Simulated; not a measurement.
# BaY2NiO5, PBE: a self-consistent calculation at fixed positions

Program: an electronic-structure code (development build), plane waves with its own PAW datasets. The cell is strained, with displaced atoms. It was generated, and needn't be a real material.

## Input

Lengths are in Å, energies in eV and positions fractional. Keys for the starting density, mixing and convergence are left out.

```yaml
crystal:
  lattice:
    - [0.04014, 5.803505, 0.057605]
    - [3.725702, 0.026205, 0.081704]
    - [1.75993, 2.858245, -5.829711]
  atoms:
    - { symbol: Ba, position: [0.508825, 0.988765, 0.005174] }
    - { symbol: "Y", position: [0.245502, 0.191438, 0.582452] }
    - { symbol: "Y", position: [0.817965, 0.684964, 0.38319] }
    - { symbol: Ni, position: [0.992079, 0.50989, 0.00671] }
    - { symbol: O, position: [0.400913, 0.650769, 0.722117] }
    - { symbol: O, position: [0.892233, 0.660203, 0.679083] }
    - { symbol: O, position: [0.609955, 0.363916, 0.288338] }
    - { symbol: O, position: [0.089992, 0.365464, 0.300515] }
    - { symbol: O, position: [0.055042, 0.996543, 0.980729] }
kpoints:
  mp_grid: { grid: [4, 5, 3], shift: [0.5, 0.5, 0.0] }
magnetization:
  spin_polarized: false
scf:
  occupations: { method: fermi_dirac }
  lower_state_search: "off"
hamiltonian:
  pseudopotentials: { kind: paw }
  xc: pbe
basis:
  ecutwfc: 420
```

## Result

- Free energy: -22333.2354 eV per cell, -2481.4706 eV per atom (its zero depends on the PAW datasets)
- Energy extrapolated to zero smearing: -22333.1535 eV per cell
- Valence electrons: 80
- k-points at the start of the run: 30
- Spin: not polarised

Electrons near each atom are the smooth valence density's integral over a sphere (radii in Å: Ba 1.40, Y 1.40, Ni 1.38, O 0.95). The spheres may overlap, only waves up to 11 Å⁻¹ are summed, and the values aren't ionic charges.

| Atom | Electrons |
|---|---|
| Ba 1 | 7.37 |
| Y 2 | 8.96 |
| Y 3 | 9.48 |
| Ni 4 | 17.99 |
| O 5 | 5.60 |
| O 6 | 5.59 |
| O 7 | 5.73 |
| O 8 | 5.73 |
| O 9 | 5.74 |

Long-wave Fourier components of the smooth valence density, as its integral over the cell times exp(-iG·r), in electrons:

| h k l | d, Å | Re | Im |
|---|---|---|---|
| 0 0 1 | 5.894 | 8.82 | -1.90 |
| 1 0 0 | 5.246 | 18.6 | -0.57 |
| 1 0 1 | 5.167 | 20.3 | -2.87 |
| 0 1 0 | 3.594 | -17.6 | 2.12 |
| 0 1 1 | 3.507 | -9.94 | 6.50 |
| 1 0 -1 | 3.283 | 3.94 | 1.86 |
| 1 0 2 | 3.225 | 7.72 | -1.42 |
| 1 1 1 | 3.153 | -2.09 | 2.87 |
| 1 -1 0 | 3.115 | -4.10 | -8.74 |
| 0 0 2 | 2.947 | 9.49 | 0.15 |
| 2 0 1 | 2.901 | 12.1 | -5.62 |
| 1 1 0 | 2.835 | -21.7 | -3.56 |
| 1 -1 1 | 2.783 | -20.4 | 4.40 |
| 0 1 -1 | 2.762 | 4.91 | -2.80 |

This state isn't known to be the ground state.
